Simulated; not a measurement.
# Ba2Ti2O6, r2SCAN +U: a self-consistent calculation at fixed positions

Program: an electronic-structure code (development build), plane waves with its own PAW datasets. The cell matches entry 9014627 of the Crystallography Open Database, at 1.025 times its volume per atom.

## Input

Lengths are in Å, energies in eV and positions fractional. Keys for the starting density, mixing and convergence are left out.

```yaml
crystal:
  lattice:
    - [-4.01295309, 2.85854607, 2.86832491]
    - [0.0, -2.85854607, 2.86832491]
    - [-4.01295309, -2.85854607, -2.86832491]
  atoms:
    - { symbol: Ba, position: [0.0, 0.0, 0.0] }
    - { symbol: Ba, position: [0.5, 0.0, 0.5] }
    - { symbol: Ti, position: [0.00715, 0.5143, 0.49285] }
    - { symbol: Ti, position: [0.50715, 0.5143, 0.99285] }
    - { symbol: O, position: [0.2445, 0.489, 0.7555] }
    - { symbol: O, position: [0.7445, 0.489, 0.2555] }
    - { symbol: O, position: [0.002215, 0.99223, 0.497785] }
    - { symbol: O, position: [0.502215, 0.99223, 0.997785] }
    - { symbol: O, position: [0.246115, 0.50443, 0.253885] }
    - { symbol: O, position: [0.746115, 0.50443, 0.753885] }
kpoints:
  mp_grid: { grid: [3, 5, 3], shift: [0.0, 0.5, 0.0] }
magnetization:
  spin_polarized: false
scf:
  occupations: { method: fermi_dirac }
hamiltonian:
  pseudopotentials: { kind: paw }
  xc: r2scan
  hubbard:
    projectors: all-electron-ortho-atomic
    sites:
      - { species: Ti, l: d, u_eff: 6.43 }
      - { species: O, l: p, u_eff: 6.78 }
basis:
  ecutwfc: 500
```

## Result

- Free energy: -20344.0672 eV per cell, -2034.4067 eV per atom (its zero depends on the PAW datasets)
- Energy extrapolated to zero smearing: -20344.0672 eV per cell
- Valence electrons: 80
- k-points at the start of the run: 16
- Spin: not polarised

Electrons near each atom are the smooth valence density's integral over a sphere (radii in Å: Ba 1.40, Ti 1.40, O 0.95). The spheres may overlap, only waves up to 11 Å⁻¹ are summed, and the values aren't ionic charges.

| Atom | Electrons |
|---|---|
| Ba 1 | 7.40 |
| Ba 2 | 7.40 |
| Ti 3 | 11.21 |
| Ti 4 | 11.21 |
| O 5 | 5.85 |
| O 6 | 5.85 |
| O 7 | 5.85 |
| O 8 | 5.85 |
| O 9 | 5.85 |
| O 10 | 5.85 |

Eigenvalues of the Hubbard occupation matrices (for one spin):

- Ti 3 3d: 0.10 0.10 0.10 0.28 0.28
- Ti 4 3d: 0.10 0.10 0.10 0.28 0.28
- O 5 2p: 0.82 0.92 0.92
- O 6 2p: 0.82 0.92 0.92
- O 7 2p: 0.82 0.92 0.92
- O 8 2p: 0.82 0.92 0.92
- O 9 2p: 0.82 0.92 0.92
- O 10 2p: 0.82 0.92 0.92

Long-wave Fourier components of the smooth valence density, as its integral over the cell times exp(-iG·r), in electrons:

| h k l | d, Å | Re | Im |
|---|---|---|---|
| 0 1 0 | 4.050 | -16.6 | 1.60 |
| 1 0 -1 | 4.050 | -16.6 | 1.60 |
| 1 0 1 | 4.013 | -16.7 | 0.00 |
| 1 1 -1 | 2.868 | 10.2 | -1.56 |
| 1 -1 -1 | 2.858 | 10.5 | 0.00 |
| 0 0 2 | 2.850 | 10.4 | 2.53 |
| 1 1 1 | 2.850 | 10.4 | -2.53 |
| 1 -1 1 | 2.850 | 10.4 | 2.53 |
| 2 0 0 | 2.850 | 10.4 | -2.53 |
| 0 1 -2 | 2.333 | 15.4 | 3.40 |
| 2 1 0 | 2.333 | 15.4 | 3.40 |
| 0 1 2 | 2.328 | 15.1 | 0.00 |
| 2 -1 0 | 2.328 | 15.1 | 0.00 |
| 0 2 0 | 2.025 | 30.2 | -0.52 |

This state isn't known to be the ground state.
